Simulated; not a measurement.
# Pr2O2I2, a composed functional: a self-consistent calculation at fixed positions

Program: an electronic-structure code (development build), plane waves with its own PAW datasets. The cell is a known structure type with other elements put in, at an estimated volume. It was generated, and needn't be a real material.

## Input

Lengths are in Å, energies in eV and positions fractional. Keys for the starting density, mixing and convergence are left out.

```yaml
crystal:
  lattice:
    - [3.91442881, 0.0, 0.0]
    - [0.0, 3.91442881, 0.0]
    - [0.0, 0.0, 9.00524588]
  atoms:
    - { symbol: Pr, position: [0.0, 0.5, 0.12] }
    - { symbol: Pr, position: [0.5, 0.0, 0.88] }
    - { symbol: O, position: [0.0, 0.0, 0.0] }
    - { symbol: O, position: [0.5, 0.5, 0.0] }
    - { symbol: I, position: [0.0, 0.5, 0.675] }
    - { symbol: I, position: [0.5, 0.0, 0.325] }
kpoints:
  mp_grid: { grid: [5, 5, 2], shift: [0.5, 0.5, 0.0] }
magnetization:
  spin_polarized: false
scf:
  occupations: { method: fermi_dirac }
  lower_state_search: "off"
hamiltonian:
  pseudopotentials: { kind: paw }
  xc: { exchange: { rpw86: 0.77, rpbe: 0.23 }, correlation: pbe }
basis:
  ecutwfc: 420
```

## Result

- Free energy: -30228.8284 eV per cell, -5038.1381 eV per atom (its zero depends on the PAW datasets)
- Energy extrapolated to zero smearing: -30228.3998 eV per cell
- Valence electrons: 72
- k-points at the start of the run: 12
- Spin: not polarised

Electrons near each atom are the smooth valence density's integral over a sphere (radii in Å: Pr 1.40, O 0.95, I 1.40). The spheres may overlap, only waves up to 11 Å⁻¹ are summed, and the values aren't ionic charges.

| Atom | Electrons |
|---|---|
| Pr 1 | 10.68 |
| Pr 2 | 10.68 |
| O 3 | 5.82 |
| O 4 | 5.82 |
| I 5 | 15.17 |
| I 6 | 15.17 |

Long-wave Fourier components of the smooth valence density, as its integral over the cell times exp(-iG·r), in electrons:

| h k l | d, Å | Re | Im |
|---|---|---|---|
| 0 0 1 | 9.005 | 14.1 | 0.00 |
| 0 0 2 | 4.503 | -3.72 | 0.00 |
| 0 1 1 | 3.590 | 0.00 | -11.2 |
| 0 1 -1 | 3.590 | 0.00 | 11.2 |
| 1 0 1 | 3.590 | 0.00 | 11.2 |
| 1 0 -1 | 3.590 | 0.00 | -11.2 |
| 0 0 3 | 3.002 | 21.8 | 0.00 |
| 0 1 2 | 2.954 | 0.00 | 27.2 |
| 0 1 -2 | 2.954 | 0.00 | -27.2 |
| 1 0 2 | 2.954 | 0.00 | -27.2 |
| 1 0 -2 | 2.954 | 0.00 | 27.2 |
| 1 1 0 | 2.768 | -20.1 | 0.00 |
| 1 -1 0 | 2.768 | -20.1 | 0.00 |
| 1 1 1 | 2.646 | 9.68 | 0.00 |

This state isn't known to be the ground state.
